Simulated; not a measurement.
# NiN2CS2, HSE06: a self-consistent calculation at fixed positions

Program: an electronic-structure code (development build), plane waves with its own PAW datasets. The cell is a crystal's, with a point defect. It was generated, and needn't be a real material.

## Input

Lengths are in Å, energies in eV and positions fractional. Keys for the starting density, mixing and convergence are left out.

```yaml
crystal:
  lattice:
    - [-0.025222, 3.575831, -0.129319]
    - [5.252497, -1.82453, 0.116435]
    - [1.791304, 0.19709, -5.726672]
  atoms:
    - { symbol: Ni, position: [0.973273, 0.966642, 0.015552], spin: 2.0 }
    - { symbol: "N", position: [0.891688, 0.736282, 0.841438], spin: 0.0 }
    - { symbol: "N", position: [0.112041, 0.251852, 0.148742], spin: 0.0 }
    - { symbol: C, position: [0.233553, 0.459393, 0.212303], spin: 0.0 }
    - { symbol: S, position: [0.609557, 0.218443, 0.744632], spin: 0.0 }
    - { symbol: S, position: [0.384303, 0.73526, 0.269555], spin: 0.0 }
kpoints:
  mp_grid: { grid: [5, 4, 3], shift: [0, 0, 0] }
magnetization:
  spin_polarized: true
scf:
  occupations: { method: fermi_dirac }
hamiltonian:
  pseudopotentials: { kind: paw }
  xc: hse06
basis:
  ecutwfc: 420
```

## Result

- Free energy: -8655.4258 eV per cell, -1442.5710 eV per atom (its zero depends on the PAW datasets)
- Energy extrapolated to zero smearing: -8655.4257 eV per cell
- Valence electrons: 44
- k-points at the start of the run: 31
- Spin: collinear
- Total spin moment of the cell: about 0.0 μB

Electrons near each atom are the smooth valence density's integral over a sphere (radii in Å: Ni 1.38, N 1.02, C 1.06, S 1.32). The spheres may overlap, only waves up to 11 Å⁻¹ are summed, and the values aren't ionic charges. The spin moments are the program's own, from other spheres that don't overlap.

| Atom | Electrons | Spin moment, μB |
|---|---|---|
| Ni 1 | 18.10 | -0.97 |
| N 2 | 4.34 | 1.50 |
| N 3 | 5.19 | -0.06 |
| C 4 | 4.63 | 0.01 |
| S 5 | 4.95 | -0.70 |
| S 6 | 5.83 | -0.01 |

Long-wave Fourier components of the smooth valence density, as its integral over the cell times exp(-iG·r), in electrons:

| h k l | d, Å | Re | Im |
|---|---|---|---|
| 0 0 1 | 5.733 | 21.4 | -4.62 |
| 0 1 0 | 5.014 | 12.6 | 2.45 |
| 0 1 1 | 4.472 | 15.1 | 4.64 |
| 1 -1 0 | 3.400 | 14.8 | 2.30 |
| 0 1 -1 | 3.326 | 13.3 | 0.66 |
| 1 0 0 | 3.326 | 15.1 | -0.31 |
| 1 0 1 | 3.106 | 7.75 | 0.18 |
| 1 -1 -1 | 2.962 | 5.98 | 2.12 |
| 1 -1 1 | 2.887 | 25.1 | -2.32 |
| 0 1 2 | 2.874 | 8.08 | 1.08 |
| 0 0 2 | 2.866 | 4.35 | -3.37 |
| 1 0 -1 | 2.692 | 22.8 | 3.00 |
| 0 2 1 | 2.590 | 11.1 | 2.75 |
| 0 2 0 | 2.507 | 3.73 | 4.35 |

This state isn't known to be the ground state.
